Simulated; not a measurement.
# Pb2Ti2O6, PBE +U: a self-consistent calculation at fixed positions

Program: an electronic-structure code (development build), plane waves with its own PAW datasets. The cell matches entry 2107521 of the Crystallography Open Database, at 0.968 times its volume per atom.

## Input

Lengths are in Å, energies in eV and positions fractional. Keys for the starting density, mixing and convergence are left out.

```yaml
crystal:
  lattice:
    - [3.85661893, 0.0, 4.10458117]
    - [0.0, 3.85661893, 0.0]
    - [3.85661893, 0.0, -4.10458117]
  atoms:
    - { symbol: Pb, position: [0.0, 0.0, 0.0] }
    - { symbol: Pb, position: [0.5, 0.0, 0.5] }
    - { symbol: Ti, position: [0.0191, 0.5, 0.4809] }
    - { symbol: Ti, position: [0.5191, 0.5, 0.9809] }
    - { symbol: O, position: [0.3065, 0.5, 0.1935] }
    - { symbol: O, position: [0.8065, 0.5, 0.6935] }
    - { symbol: O, position: [0.0575, 0.0, 0.4425] }
    - { symbol: O, position: [0.5575, 0.0, 0.9425] }
    - { symbol: O, position: [0.3075, 0.5, 0.6925] }
    - { symbol: O, position: [0.8075, 0.5, 0.1925] }
kpoints:
  mp_grid: { grid: [3, 5, 3], shift: [0.0, 0.5, 0.0] }
magnetization:
  spin_polarized: true
scf:
  occupations: { method: fermi_dirac }
hamiltonian:
  pseudopotentials: { kind: paw }
  xc: pbe
  hubbard:
    projectors: all-electron-ortho-atomic
    sites: [{ species: Ti, l: d, u_eff: 4.03 }]
basis:
  ecutwfc: 420
```

## Result

- Free energy: -32217.7127 eV per cell, -3221.7713 eV per atom (its zero depends on the PAW datasets)
- Energy extrapolated to zero smearing: -32217.7127 eV per cell
- Valence electrons: 88
- k-points at the start of the run: 12
- Spin: collinear, with every site's spin moment under 0.01 μB

Electrons near each atom are the smooth valence density's integral over a sphere (radii in Å: Pb 1.40, Ti 1.40, O 0.95). The spheres may overlap, only waves up to 11 Å⁻¹ are summed, and the values aren't ionic charges.

| Atom | Electrons |
|---|---|
| Pb 1 | 11.88 |
| Pb 2 | 11.88 |
| Ti 3 | 12.17 |
| Ti 4 | 12.17 |
| O 5 | 5.75 |
| O 6 | 5.75 |
| O 7 | 5.76 |
| O 8 | 5.76 |
| O 9 | 5.76 |
| O 10 | 5.76 |

Long-wave Fourier components of the smooth valence density, as its integral over the cell times exp(-iG·r), in electrons:

| h k l | d, Å | Re | Im |
|---|---|---|---|
| 1 0 -1 | 4.105 | -5.45 | 11.0 |
| 0 1 0 | 3.857 | -8.56 | 0.00 |
| 1 0 1 | 3.857 | -8.56 | 0.00 |
| 0 0 2 | 2.811 | 20.5 | -2.40 |
| 1 1 -1 | 2.811 | 20.5 | 2.40 |
| 1 -1 -1 | 2.811 | 20.5 | 2.40 |
| 2 0 0 | 2.811 | 20.5 | 2.40 |
| 1 1 1 | 2.727 | 18.1 | 0.00 |
| 1 -1 1 | 2.727 | 18.1 | 0.00 |
| 0 1 2 | 2.271 | 16.0 | 11.6 |
| 0 1 -2 | 2.271 | 16.0 | -11.6 |
| 2 1 0 | 2.271 | 16.0 | -11.6 |
| 2 -1 0 | 2.271 | 16.0 | -11.6 |
| 2 0 -2 | 2.052 | 20.1 | -23.4 |

This state isn't known to be the ground state.
